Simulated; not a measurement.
# Cd4Mg4, LDA: a self-consistent calculation at fixed positions

Program: an electronic-structure code (development build), plane waves with its own PAW datasets. The cell is a known structure type with other elements put in, at an estimated volume, with no exact symmetry. It was generated, and needn't be a real material.

## Input

Lengths are in Å, energies in eV and positions fractional. Keys for the starting density, mixing and convergence are left out.

```yaml
crystal:
  lattice:
    - [5.08676972, 3.28859605, 0.00799445]
    - [-5.08651116, 3.28819673, -0.00342519]
    - [0.0060198, 0.00373567, 5.37495517]
  atoms:
    - { symbol: Cd, position: [0.6262, 0.367244, 0.199607] }
    - { symbol: Cd, position: [0.122949, 0.866496, 0.186525] }
    - { symbol: Cd, position: [0.870888, 0.110947, 0.830539] }
    - { symbol: Cd, position: [0.372193, 0.623829, 0.835965] }
    - { symbol: Mg, position: [0.341266, 0.109387, 0.681235] }
    - { symbol: Mg, position: [0.860258, 0.638922, 0.695952] }
    - { symbol: Mg, position: [0.116029, 0.376414, 0.32156] }
    - { symbol: Mg, position: [0.614848, 0.86271, 0.302601] }
kpoints:
  mp_grid: { grid: [3, 3, 4], shift: [0.0, 0.0, 0.0] }
magnetization:
  spin_polarized: false
scf:
  occupations: { method: gaussian, width: 0.0742 }
  lower_state_search: "off"
hamiltonian:
  pseudopotentials: { kind: paw }
  xc: lda
basis:
  ecutwfc: 420
```

## Result

- Free energy: -40078.2668 eV per cell, -5009.7833 eV per atom (its zero depends on the PAW datasets)
- Energy extrapolated to zero smearing: -40078.2572 eV per cell
- Valence electrons: 120
- k-points at the start of the run: 19
- Spin: not polarised

Electrons near each atom are the smooth valence density's integral over a sphere (radii in Å: Cd 1.40, Mg 1.40). The spheres may overlap, only waves up to 11 Å⁻¹ are summed, and the values aren't ionic charges.

| Atom | Electrons |
|---|---|
| Cd 1 | 18.76 |
| Cd 2 | 18.77 |
| Cd 3 | 18.77 |
| Cd 4 | 18.77 |
| Mg 5 | 8.83 |
| Mg 6 | 8.84 |
| Mg 7 | 8.83 |
| Mg 8 | 8.85 |

Long-wave Fourier components of the smooth valence density, as its integral over the cell times exp(-iG·r), in electrons:

| h k l | d, Å | Re | Im |
|---|---|---|---|
| 1 0 0 | 5.523 | 0.95 | -0.31 |
| 0 1 0 | 5.523 | 1.48 | 2.77 |
| 0 0 1 | 5.375 | 16.5 | -2.40 |
| 1 -1 0 | 5.087 | 1.31 | 0.18 |
| 1 0 1 | 3.857 | 0.79 | 1.68 |
| 0 1 -1 | 3.852 | 2.17 | -0.03 |
| 0 1 1 | 3.852 | -0.60 | 4.48 |
| 1 0 -1 | 3.848 | -0.71 | -1.10 |
| 1 -1 1 | 3.699 | -27.2 | 9.02 |
| 1 -1 -1 | 3.690 | 25.7 | -0.10 |
| 1 1 0 | 3.288 | 28.0 | -0.15 |
| 2 -1 0 | 3.014 | 0.39 | 0.24 |
| 1 -2 0 | 3.014 | 1.42 | -1.02 |
| 1 1 1 | 2.807 | 32.3 | 1.08 |

This state isn't known to be the ground state.
